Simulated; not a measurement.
# Ag6Sn2, PBE: a self-consistent calculation at fixed positions

Program: an electronic-structure code (development build), plane waves with its own PAW datasets. The cell is strained, with displaced atoms. It was generated, and needn't be a real material.

## Input

Lengths are in Å, energies in eV and positions fractional. Keys for the starting density, mixing and convergence are left out.

```yaml
crystal:
  lattice:
    - [6.069265, -0.200384, -0.009433]
    - [-0.160502, 4.676906, -0.066861]
    - [-0.008194, -0.072514, 5.220611]
  atoms:
    - { symbol: Ag, position: [0.015715, 0.288656, 0.710696] }
    - { symbol: Ag, position: [0.499034, 0.288741, 0.659305] }
    - { symbol: Ag, position: [0.51569, 0.799074, 0.276551] }
    - { symbol: Ag, position: [0.018281, 0.753294, 0.307465] }
    - { symbol: Ag, position: [0.251836, 0.685305, 0.817302] }
    - { symbol: Ag, position: [0.783747, 0.296742, 0.137862] }
    - { symbol: Sn, position: [0.333136, 0.226925, 0.160938] }
    - { symbol: Sn, position: [0.753321, 0.766321, 0.744027] }
kpoints:
  mp_grid: { grid: [3, 4, 4], shift: [0.0, 0.5, 0.5] }
magnetization:
  spin_polarized: false
scf:
  occupations: { method: gaussian, width: 0.0192 }
  lower_state_search: "off"
hamiltonian:
  pseudopotentials: { kind: paw }
  xc: pbe
basis:
  ecutwfc: 420
```

## Result

- Free energy: -57589.4818 eV per cell, -7198.6852 eV per atom (its zero depends on the PAW datasets)
- Energy extrapolated to zero smearing: -57589.4815 eV per cell
- Valence electrons: 142
- k-points at the start of the run: 24
- Spin: not polarised

Electrons near each atom are the smooth valence density's integral over a sphere (radii in Å: Ag 1.40, Sn 1.40). The spheres may overlap, only waves up to 11 Å⁻¹ are summed, and the values aren't ionic charges.

| Atom | Electrons |
|---|---|
| Ag 1 | 18.29 |
| Ag 2 | 18.21 |
| Ag 3 | 18.24 |
| Ag 4 | 18.09 |
| Ag 5 | 18.29 |
| Ag 6 | 18.14 |
| Sn 7 | 12.41 |
| Sn 8 | 12.31 |

Long-wave Fourier components of the smooth valence density, as its integral over the cell times exp(-iG·r), in electrons:

| h k l | d, Å | Re | Im |
|---|---|---|---|
| 1 0 0 | 6.059 | -2.40 | -0.85 |
| 0 0 1 | 5.219 | 1.58 | 2.37 |
| 0 1 0 | 4.668 | -10.7 | -0.37 |
| 1 0 -1 | 3.963 | -7.73 | -5.35 |
| 1 0 1 | 3.945 | 9.62 | 3.59 |
| 1 -1 0 | 3.824 | -13.5 | -0.43 |
| 1 1 0 | 3.583 | 2.36 | 4.65 |
| 0 1 -1 | 3.529 | -14.4 | 7.63 |
| 0 1 1 | 3.431 | 9.54 | -17.6 |
| 1 -1 1 | 3.115 | -22.6 | 11.3 |
| 1 -1 -1 | 3.055 | 1.69 | -1.70 |
| 2 0 0 | 3.029 | 13.4 | 5.24 |
| 1 1 -1 | 2.988 | 13.9 | -8.90 |
| 1 1 1 | 2.921 | 1.80 | -4.23 |

This state isn't known to be the ground state.
